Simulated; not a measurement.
# Dy4TlBi, PBE: a self-consistent calculation at fixed positions

Program: an electronic-structure code (development build), plane waves with its own PAW datasets. The cell is a crystal's, with a point defect. It was generated, and needn't be a real material.

## Input

Lengths are in Å, energies in eV and positions fractional. Keys for the starting density, mixing and convergence are left out.

```yaml
crystal:
  lattice:
    - [2.658653, 4.644373, 0.006543]
    - [-2.650179, 4.63948, -0.0167]
    - [0.029167, -0.007359, 6.68405]
  atoms:
    - { symbol: Dy, position: [0.001621, 0.00951, 0.008859] }
    - { symbol: Dy, position: [0.011448, 0.990214, 0.507886] }
    - { symbol: Dy, position: [0.324353, 0.313034, 0.75864] }
    - { symbol: Dy, position: [0.635933, 0.72086, 0.257489] }
    - { symbol: Tl, position: [0.32597, 0.351585, 0.229394] }
    - { symbol: Bi, position: [0.663557, 0.636932, 0.761509] }
kpoints:
  mp_grid: { grid: [4, 4, 3], shift: [0.0, 0.5, 0.5] }
magnetization:
  spin_polarized: false
scf:
  occupations: { method: fermi_dirac }
  lower_state_search: "off"
hamiltonian:
  pseudopotentials: { kind: paw }
  xc: pbe
basis:
  ecutwfc: 420
```

## Result

- Free energy: -66250.9641 eV per cell, -11041.8274 eV per atom (its zero depends on the PAW datasets)
- Energy extrapolated to zero smearing: -66249.4883 eV per cell
- Valence electrons: 108
- k-points at the start of the run: 24
- Spin: not polarised

Electrons near each atom are the smooth valence density's integral over a sphere (radii in Å: Dy 1.40, Tl 1.40, Bi 1.40). The spheres may overlap, only waves up to 11 Å⁻¹ are summed, and the values aren't ionic charges.

| Atom | Electrons |
|---|---|
| Dy 1 | 17.95 |
| Dy 2 | 17.94 |
| Dy 3 | 18.00 |
| Dy 4 | 17.97 |
| Tl 5 | 11.49 |
| Bi 6 | 13.06 |

Long-wave Fourier components of the smooth valence density, as its integral over the cell times exp(-iG·r), in electrons:

| h k l | d, Å | Re | Im |
|---|---|---|---|
| 0 0 1 | 6.684 | 2.53 | 1.56 |
| 1 1 0 | 4.642 | 3.77 | -3.50 |
| 1 0 0 | 4.612 | 3.92 | -2.71 |
| 0 1 0 | 4.605 | 9.72 | 1.59 |
| 1 1 -1 | 3.817 | 4.66 | 0.41 |
| 1 1 1 | 3.809 | -6.35 | 0.79 |
| 1 0 1 | 3.808 | 7.30 | 1.08 |
| 0 1 -1 | 3.807 | -14.7 | 0.87 |
| 1 0 -1 | 3.785 | -8.80 | -2.49 |
| 0 1 1 | 3.777 | 12.1 | -7.92 |
| 0 0 2 | 3.342 | -16.3 | -0.80 |
| 0 1 -2 | 2.716 | 39.9 | 1.63 |
| 1 1 -2 | 2.715 | 40.8 | 4.27 |
| 1 0 2 | 2.715 | 40.5 | -3.63 |

This state isn't known to be the ground state.
